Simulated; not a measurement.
# Pb2I2F2, PBE: a self-consistent calculation at fixed positions

Program: an electronic-structure code (development build), plane waves with its own PAW datasets. The cell matches entry 2200401 of the Crystallography Open Database, at 0.970 times its volume per atom.

## Input

Lengths are in Å, energies in eV and positions fractional. Keys for the starting density, mixing and convergence are left out.

```yaml
crystal:
  lattice:
    - [4.194723, 0.0, 0.0]
    - [0.0, 4.194723, 0.0]
    - [0.0, 0.0, 8.711372]
  atoms:
    - { symbol: Pb, position: [0.25, 0.25, 0.16392] }
    - { symbol: Pb, position: [0.75, 0.75, 0.83608] }
    - { symbol: I, position: [0.25, 0.25, 0.66297] }
    - { symbol: I, position: [0.75, 0.75, 0.33703] }
    - { symbol: F, position: [0.75, 0.25, 0.0] }
    - { symbol: F, position: [0.25, 0.75, 0.0] }
kpoints:
  mp_grid: { grid: [4, 4, 2], shift: [0.0, 0.0, 0.0] }
magnetization:
  spin_polarized: false
scf:
  occupations: { method: fermi_dirac }
  lower_state_search: "off"
hamiltonian:
  pseudopotentials: { kind: paw }
  xc: pbe
basis:
  ecutwfc: 420
```

## Result

- Free energy: -40458.6670 eV per cell, -6743.1112 eV per atom (its zero depends on the PAW datasets)
- Energy extrapolated to zero smearing: -40458.6669 eV per cell
- Valence electrons: 76
- k-points at the start of the run: 12
- Spin: not polarised

Electrons near each atom are the smooth valence density's integral over a sphere (radii in Å: Pb 1.40, I 1.40, F 0.96). The spheres may overlap, only waves up to 11 Å⁻¹ are summed, and the values aren't ionic charges.

| Atom | Electrons |
|---|---|
| Pb 1 | 11.78 |
| Pb 2 | 11.78 |
| I 3 | 15.11 |
| I 4 | 15.11 |
| F 5 | 6.68 |
| F 6 | 6.68 |

Long-wave Fourier components of the smooth valence density, as its integral over the cell times exp(-iG·r), in electrons:

| h k l | d, Å | Re | Im |
|---|---|---|---|
| 0 0 1 | 8.711 | 10.2 | 0.00 |
| 0 0 2 | 4.356 | -8.80 | 0.00 |
| 0 1 1 | 3.779 | 5.09 | 0.00 |
| 0 1 -1 | 3.779 | -5.09 | 0.00 |
| 1 0 1 | 3.779 | 5.09 | 0.00 |
| 1 0 -1 | 3.779 | -5.09 | 0.00 |
| 0 1 2 | 3.021 | -31.3 | 0.00 |
| 0 1 -2 | 3.021 | 31.3 | 0.00 |
| 1 0 2 | 3.021 | -31.3 | 0.00 |
| 1 0 -2 | 3.021 | 31.3 | 0.00 |
| 1 1 0 | 2.966 | -23.8 | 0.00 |
| 1 -1 0 | 2.966 | 23.8 | 0.00 |
| 0 0 3 | 2.904 | 15.9 | 0.00 |
| 1 1 1 | 2.808 | 13.3 | 0.00 |

This state isn't known to be the ground state.
